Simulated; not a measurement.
# Br5Pr2, PBE: a self-consistent calculation at fixed positions

Program: an electronic-structure code (development build), plane waves with its own PAW datasets. The cell is a crystal's, with a point defect. It was generated, and needn't be a real material.

## Input

Lengths are in Å, energies in eV and positions fractional. Keys for the starting density, mixing and convergence are left out.

```yaml
crystal:
  lattice:
    - [3.985427, 6.922408, 0.020002]
    - [-3.974306, 6.915987, 0.063938]
    - [-0.024486, 0.027008, 4.40976]
  atoms:
    - { symbol: Br, position: [0.316431, 0.091947, 0.256094] }
    - { symbol: Br, position: [0.893862, 0.414174, 0.723915] }
    - { symbol: Br, position: [0.620497, 0.315824, 0.184431] }
    - { symbol: Br, position: [0.666162, 0.943002, 0.739963] }
    - { symbol: Br, position: [0.099728, 0.599376, 0.226386] }
    - { symbol: Pr, position: [0.670847, 0.663419, 0.258612] }
    - { symbol: Pr, position: [0.343073, 0.343605, 0.718887] }
kpoints:
  mp_grid: { grid: [3, 3, 4], shift: [0.0, 0.0, 0.5] }
magnetization:
  spin_polarized: false
scf:
  occupations: { method: fermi_dirac }
  lower_state_search: "off"
hamiltonian:
  pseudopotentials: { kind: paw }
  xc: pbe
basis:
  ecutwfc: 420
```

## Result

- Free energy: -27795.6734 eV per cell, -3970.8105 eV per atom (its zero depends on the PAW datasets)
- Energy extrapolated to zero smearing: -27795.0748 eV per cell
- Valence electrons: 61
- k-points at the start of the run: 18
- Spin: not polarised

Electrons near each atom are the smooth valence density's integral over a sphere (radii in Å: Br 1.40, Pr 1.40). The spheres may overlap, only waves up to 11 Å⁻¹ are summed, and the values aren't ionic charges.

| Atom | Electrons |
|---|---|
| Br 1 | 6.13 |
| Br 2 | 6.16 |
| Br 3 | 6.13 |
| Br 4 | 6.14 |
| Br 5 | 6.14 |
| Pr 6 | 10.40 |
| Pr 7 | 10.40 |

Long-wave Fourier components of the smooth valence density, as its integral over the cell times exp(-iG·r), in electrons:

| h k l | d, Å | Re | Im |
|---|---|---|---|
| 1 1 0 | 6.919 | -17.7 | 3.62 |
| 1 0 0 | 6.904 | -11.1 | 4.51 |
| 0 1 0 | 6.894 | -13.1 | -6.03 |
| 0 0 1 | 4.409 | -0.76 | -4.53 |
| 2 1 0 | 3.994 | 12.7 | -0.23 |
| 1 2 0 | 3.988 | 4.89 | -4.17 |
| 1 -1 0 | 3.980 | 5.55 | -5.06 |
| 0 1 1 | 3.741 | 9.56 | 1.60 |
| 1 1 1 | 3.739 | -6.04 | -1.63 |
| 1 0 -1 | 3.722 | -2.96 | -0.65 |
| 1 0 1 | 3.710 | 2.82 | 2.77 |
| 1 1 -1 | 3.698 | 11.2 | 3.13 |
| 0 1 -1 | 3.688 | -9.33 | -1.46 |
| 2 2 0 | 3.459 | -8.87 | 3.71 |

This state isn't known to be the ground state.
